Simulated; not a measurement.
# Ru3Se2Pb2, LDA: a self-consistent calculation at fixed positions

Program: an electronic-structure code (development build), plane waves with its own PAW datasets. The cell is a known structure type with other elements put in, at an estimated volume. It was generated, and needn't be a real material.

## Input

Lengths are in Å, energies in eV and positions fractional. Keys for the starting density, mixing and convergence are left out.

```yaml
crystal:
  lattice:
    - [2.844234, 4.926352, 0.0]
    - [-2.844234, 4.926352, 0.0]
    - [0.0, -3.284235, 4.822846]
  atoms:
    - { symbol: Ru, position: [0.0, 0.0, 0.5], spin: 2, spin_axis: [-0.5099, 0.65393, -0.55891] }
    - { symbol: Ru, position: [0.5, 0.0, 0.5], spin: 2, spin_axis: [-0.65135, 0.04648, -0.75735] }
    - { symbol: Ru, position: [0.0, 0.5, 0.5], spin: 2, spin_axis: [-0.60627, 0.65244, -0.45471] }
    - { symbol: Se, position: [0.2809, 0.2809, 0.8427] }
    - { symbol: Se, position: [0.7191, 0.7191, 0.1573] }
    - { symbol: Pb, position: [0.5, 0.5, 0.5] }
    - { symbol: Pb, position: [0.0, 0.0, 0.0] }
kpoints:
  mp_grid: { grid: [4, 4, 4], shift: [0.0, 0.0, 0.0] }
magnetization:
  noncollinear: true
  spin_orbit: false
scf:
  occupations: { method: fermi_dirac }
hamiltonian:
  pseudopotentials: { kind: paw }
  xc: lda
basis:
  ecutwfc: 420
```

## Result

- Free energy: -51245.5977 eV per cell, -7320.7997 eV per atom (its zero depends on the PAW datasets)
- Energy extrapolated to zero smearing: -51245.4696 eV per cell
- Valence electrons: 108
- k-points at the start of the run: 36
- Spin: spinor wavefunctions, with every site's spin moment under 0.01 μB

Electrons near each atom are the smooth valence density's integral over a sphere (radii in Å: Ru 1.40, Se 1.40, Pb 1.40). The spheres may overlap, only waves up to 11 Å⁻¹ are summed, and the values aren't ionic charges.

| Atom | Electrons |
|---|---|
| Ru 1 | 15.41 |
| Ru 2 | 15.41 |
| Ru 3 | 15.41 |
| Se 4 | 15.50 |
| Se 5 | 15.50 |
| Pb 6 | 12.13 |
| Pb 7 | 12.01 |

Long-wave Fourier components of the smooth valence density, as its integral over the cell times exp(-iG·r), in electrons:

| h k l | d, Å | Re | Im |
|---|---|---|---|
| 0 0 1 | 4.823 | -24.2 | 0.00 |
| 0 1 0 | 4.663 | 7.67 | 0.00 |
| 1 0 0 | 4.663 | 7.67 | 0.00 |
| 1 1 -1 | 4.663 | 7.67 | 0.00 |
| 0 1 -1 | 4.072 | -16.3 | 0.00 |
| 1 0 -1 | 4.072 | -16.3 | 0.00 |
| 1 1 0 | 4.072 | -16.3 | 0.00 |
| 0 1 1 | 2.916 | 20.3 | 0.00 |
| 1 0 1 | 2.916 | 20.3 | 0.00 |
| 1 1 -2 | 2.916 | 20.3 | 0.00 |
| 1 -1 0 | 2.844 | 25.7 | 0.00 |
| 1 2 -1 | 2.844 | 25.7 | 0.00 |
| 2 1 -1 | 2.844 | 25.7 | 0.00 |
| 0 1 -2 | 2.495 | -7.91 | 0.00 |

This state isn't known to be the ground state.
